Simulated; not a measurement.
# NSi, r2SCAN: a self-consistent calculation at fixed positions

Program: an electronic-structure code (development build), plane waves with its own PAW datasets. The cell is a known structure type with other elements put in, at an estimated volume, with no exact symmetry. It was generated, and needn't be a real material.

## Input

Lengths are in Å, energies in eV and positions fractional. Keys for the starting density, mixing and convergence are left out.

```yaml
crystal:
  lattice:
    - [-0.07161187, 2.09849766, 2.06484774]
    - [2.05546643, -0.02302758, 2.01626346]
    - [2.00407857, 1.99852551, 0.02836028]
  atoms:
    - { symbol: "N", position: [0.484062, 0.514263, 0.499254] }
    - { symbol: Si, position: [0.00753, 0.995761, 0.993142] }
kpoints:
  mp_grid: { grid: [7, 7, 8], shift: [0.0, 0.5, 0.5] }
magnetization:
  spin_polarized: false
scf:
  occupations: { method: fermi_dirac }
  lower_state_search: "off"
hamiltonian:
  pseudopotentials: { kind: paw }
  xc: r2scan
basis:
  ecutwfc: 500
```

## Result

- Free energy: -1022.6829 eV per cell, -511.3415 eV per atom (its zero depends on the PAW datasets)
- Energy extrapolated to zero smearing: -1022.6717 eV per cell
- Valence electrons: 9
- k-points at the start of the run: 196
- Spin: not polarised

Electrons near each atom are the smooth valence density's integral over a sphere (radii in Å: N 1.02, Si 1.40). The spheres may overlap, only waves up to 11 Å⁻¹ are summed, and the values aren't ionic charges.

| Atom | Electrons |
|---|---|
| N 1 | 5.12 |
| Si 2 | 4.25 |

Long-wave Fourier components of the smooth valence density, as its integral over the cell times exp(-iG·r), in electrons:

| h k l | d, Å | Re | Im |
|---|---|---|---|
| 1 0 0 | 2.451 | -2.31 | -0.29 |
| 0 1 0 | 2.375 | -2.30 | 0.25 |
| 1 1 1 | 2.342 | -2.30 | -0.03 |
| 0 0 1 | 2.298 | -2.28 | 0.00 |
| 0 1 1 | 2.063 | 2.35 | -0.20 |
| 1 0 1 | 2.056 | 2.32 | 0.25 |
| 1 1 0 | 2.025 | 2.26 | 0.02 |
| 1 -1 0 | 1.502 | 0.84 | 0.22 |
| 2 1 1 | 1.470 | 0.76 | 0.12 |
| 1 0 -1 | 1.451 | 0.70 | 0.10 |
| 1 2 1 | 1.439 | 0.67 | -0.08 |
| 0 1 -1 | 1.417 | 0.61 | -0.07 |
| 1 1 2 | 1.415 | 0.61 | 0.00 |
| 2 0 1 | 1.274 | -0.69 | -0.11 |

This state isn't known to be the ground state.
